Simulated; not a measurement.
# BaV2O8Rb3, PBE: a self-consistent calculation at fixed positions

Program: an electronic-structure code (development build), plane waves with its own PAW datasets. The cell is a known structure type with other elements put in, at an estimated volume. It was generated, and needn't be a real material.

## Input

Lengths are in Å, energies in eV and positions fractional. Keys for the starting density, mixing and convergence are left out.

```yaml
crystal:
  lattice:
    - [6.175168, 0.0, 0.0]
    - [-3.087584, 5.347857, 0.0]
    - [0.0, 0.0, 7.957214]
  atoms:
    - { symbol: Ba, position: [0.0, 0.0, 0.5] }
    - { symbol: V, position: [0.6667, 0.3333, 0.748] }
    - { symbol: V, position: [0.3333, 0.6667, 0.252] }
    - { symbol: O, position: [0.6667, 0.3333, 0.96] }
    - { symbol: O, position: [0.3333, 0.6667, 0.04] }
    - { symbol: O, position: [0.349, 0.1744, 0.676] }
    - { symbol: O, position: [0.8256, 0.1746, 0.676] }
    - { symbol: O, position: [0.8254, 0.651, 0.676] }
    - { symbol: O, position: [0.1744, 0.349, 0.324] }
    - { symbol: O, position: [0.1746, 0.8256, 0.324] }
    - { symbol: O, position: [0.651, 0.8254, 0.324] }
    - { symbol: Rb, position: [0.6667, 0.3333, 0.2931] }
    - { symbol: Rb, position: [0.3333, 0.6667, 0.7069] }
    - { symbol: Rb, position: [0.0, 0.0, 0.0] }
kpoints:
  mp_grid: { grid: [4, 4, 3], shift: [0.0, 0.0, 0.5] }
magnetization:
  spin_polarized: false
scf:
  occupations: { method: fermi_dirac }
  lower_state_search: "off"
hamiltonian:
  pseudopotentials: { kind: paw }
  xc: pbe
basis:
  ecutwfc: 420
```

## Result

- Free energy: -26126.0514 eV per cell, -1866.1465 eV per atom (its zero depends on the PAW datasets)
- Energy extrapolated to zero smearing: -26125.9330 eV per cell
- Valence electrons: 111
- k-points at the start of the run: 17
- Spin: not polarised

Electrons near each atom are the smooth valence density's integral over a sphere (radii in Å: Ba 1.40, V 1.40, O 0.95, Rb 1.40). The spheres may overlap, only waves up to 11 Å⁻¹ are summed, and the values aren't ionic charges.

| Atom | Electrons |
|---|---|
| Ba 1 | 7.73 |
| V 2 | 14.20 |
| V 3 | 14.20 |
| O 4 | 5.64 |
| O 5 | 5.64 |
| O 6 | 5.65 |
| O 7 | 5.65 |
| O 8 | 5.65 |
| O 9 | 5.65 |
| O 10 | 5.65 |
| O 11 | 5.65 |
| Rb 12 | 7.48 |
| Rb 13 | 7.48 |
| Rb 14 | 7.44 |

Long-wave Fourier components of the smooth valence density, as its integral over the cell times exp(-iG·r), in electrons:

| h k l | d, Å | Re | Im |
|---|---|---|---|
| 0 0 1 | 7.957 | -9.46 | 0.00 |
| 0 1 0 | 5.348 | -5.81 | 0.00 |
| 1 0 0 | 5.348 | -5.81 | 0.00 |
| 1 -1 0 | 5.348 | -5.84 | 0.00 |
| 0 1 1 | 4.439 | 14.0 | 0.00 |
| 0 1 -1 | 4.439 | -24.0 | 0.00 |
| 1 0 1 | 4.439 | -24.0 | 0.00 |
| 1 0 -1 | 4.439 | 14.0 | 0.00 |
| 1 -1 1 | 4.439 | 14.0 | 0.00 |
| 1 -1 -1 | 4.439 | -24.0 | 0.00 |
| 0 0 2 | 3.979 | -27.5 | 0.00 |
| 0 1 2 | 3.192 | 15.1 | 0.00 |
| 0 1 -2 | 3.192 | 14.5 | 0.00 |
| 1 0 2 | 3.192 | 14.5 | 0.00 |

This state isn't known to be the ground state.
